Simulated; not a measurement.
# Se2CrK, BLYP: a self-consistent calculation at fixed positions

Program: an electronic-structure code (development build), plane waves with its own PAW datasets. The cell is strained, with displaced atoms. It was generated, and needn't be a real material.

## Input

Lengths are in Å, energies in eV and positions fractional. Keys for the starting density, mixing and convergence are left out.

```yaml
crystal:
  lattice:
    - [-0.003312, 3.745242, -0.001805]
    - [3.257182, -1.87549, -0.002375]
    - [-1.077913, 1.877086, -7.293813]
  atoms:
    - { symbol: Se, position: [0.74119, 0.695997, 0.172763] }
    - { symbol: Se, position: [0.242497, 0.271289, 0.807325] }
    - { symbol: Cr, position: [0.505342, 0.005641, 0.998661] }
    - { symbol: K, position: [0.001026, 0.500805, 0.495831] }
kpoints:
  mp_grid: { grid: [6, 6, 3], shift: [0.5, 0.5, 0.5] }
magnetization:
  spin_polarized: false
scf:
  occupations: { method: fermi_dirac, width: 0.0549 }
  lower_state_search: "off"
hamiltonian:
  pseudopotentials: { kind: paw }
  xc: blyp
basis:
  ecutwfc: 420
```

## Result

- Free energy: -15890.3942 eV per cell, -3972.5986 eV per atom (its zero depends on the PAW datasets)
- Energy extrapolated to zero smearing: -15890.3540 eV per cell
- Valence electrons: 55
- k-points at the start of the run: 54
- Spin: not polarised

Electrons near each atom are the smooth valence density's integral over a sphere (radii in Å: Se 1.40, Cr 1.40, K 1.40). The spheres may overlap, only waves up to 11 Å⁻¹ are summed, and the values aren't ionic charges.

| Atom | Electrons |
|---|---|
| Se 1 | 15.19 |
| Se 2 | 15.14 |
| Cr 3 | 13.34 |
| K 4 | 7.93 |

Long-wave Fourier components of the smooth valence density, as its integral over the cell times exp(-iG·r), in electrons:

| h k l | d, Å | Re | Im |
|---|---|---|---|
| 0 0 1 | 7.294 | 17.2 | 0.68 |
| 0 0 2 | 3.647 | 0.09 | -1.55 |
| 0 1 0 | 3.221 | -0.89 | -0.88 |
| 1 -1 1 | 3.214 | -0.13 | 0.08 |
| 1 0 0 | 3.208 | -4.55 | 0.29 |
| 0 1 -1 | 3.118 | -7.20 | -1.48 |
| 1 -1 0 | 3.115 | 6.96 | -1.14 |
| 1 0 1 | 3.112 | 5.44 | 2.48 |
| 0 1 1 | 2.800 | 30.0 | 2.57 |
| 1 -1 2 | 2.793 | -30.7 | -1.67 |
| 1 0 -1 | 2.788 | -32.7 | 0.76 |
| 0 1 -2 | 2.609 | -7.18 | 0.05 |
| 1 -1 -1 | 2.609 | 7.84 | -1.44 |
| 1 0 2 | 2.608 | 10.5 | 2.97 |

This state isn't known to be the ground state.
